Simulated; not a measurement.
# Ta2O5, a composed functional: a self-consistent calculation at fixed positions

Program: an electronic-structure code (development build), plane waves with its own PAW datasets. The cell is strained, with displaced atoms. It was generated, and needn't be a real material.

## Input

Lengths are in Å, energies in eV and positions fractional. Keys for the starting density, mixing and convergence are left out.

```yaml
crystal:
  lattice:
    - [2.62602327, 2.35080133, 0.03334456]
    - [2.62878698, -2.35387445, -0.03204056]
    - [1.83719249, -0.07844719, -5.5071845]
  atoms:
    - { symbol: Ta, position: [0.2113797, 0.20853902, 0.73494469] }
    - { symbol: Ta, position: [0.77749078, 0.79048372, 0.27030616] }
    - { symbol: O, position: [0.35009369, 0.01763629, 0.07574006] }
    - { symbol: O, position: [0.99709886, 0.64033043, 0.9311429] }
    - { symbol: O, position: [0.76605824, 0.40494229, 0.67512081] }
    - { symbol: O, position: [0.59075434, 0.2334532, 0.32041014] }
    - { symbol: O, position: [0.20709521, 0.81057068, 0.4943527] }
kpoints:
  mp_grid: { grid: [5, 5, 3], shift: [0.0, 0.0, 0.5] }
magnetization:
  spin_polarized: false
scf:
  occupations: { method: fermi_dirac, width: 0.0409 }
  lower_state_search: "off"
hamiltonian:
  pseudopotentials: { kind: paw }
  xc: { exchange: b88, correlation: none }
basis:
  ecutwfc: 420
```

## Result

- Free energy: -22501.6845 eV per cell, -3214.5264 eV per atom (its zero depends on the PAW datasets)
- Energy extrapolated to zero smearing: -22501.6845 eV per cell
- Valence electrons: 56
- k-points at the start of the run: 38
- Spin: not polarised

Electrons near each atom are the smooth valence density's integral over a sphere (radii in Å: Ta 1.40, O 0.95). The spheres may overlap, only waves up to 11 Å⁻¹ are summed, and the values aren't ionic charges.

| Atom | Electrons |
|---|---|
| Ta 1 | 11.97 |
| Ta 2 | 12.06 |
| O 3 | 5.82 |
| O 4 | 5.78 |
| O 5 | 6.01 |
| O 6 | 6.03 |
| O 7 | 5.84 |

Long-wave Fourier components of the smooth valence density, as its integral over the cell times exp(-iG·r), in electrons:

| h k l | d, Å | Re | Im |
|---|---|---|---|
| 0 0 1 | 5.506 | -2.59 | -0.45 |
| 1 0 0 | 3.434 | 2.72 | -1.00 |
| 0 1 0 | 3.408 | 3.73 | 0.22 |
| 0 1 1 | 3.264 | 10.7 | -5.91 |
| 1 0 1 | 3.213 | 11.2 | 5.45 |
| 0 0 2 | 2.753 | -6.99 | 0.30 |
| 1 0 -1 | 2.686 | -6.08 | -8.88 |
| 0 1 -1 | 2.632 | -6.77 | 7.82 |
| 1 1 1 | 2.601 | -1.03 | 0.85 |
| 1 1 0 | 2.493 | -6.62 | -0.64 |
| 0 1 2 | 2.442 | -2.63 | 7.33 |
| 1 0 2 | 2.391 | -1.01 | -7.14 |
| 1 -1 0 | 2.352 | -2.57 | -13.9 |
| 1 1 2 | 2.232 | -3.86 | 0.01 |

This state isn't known to be the ground state.
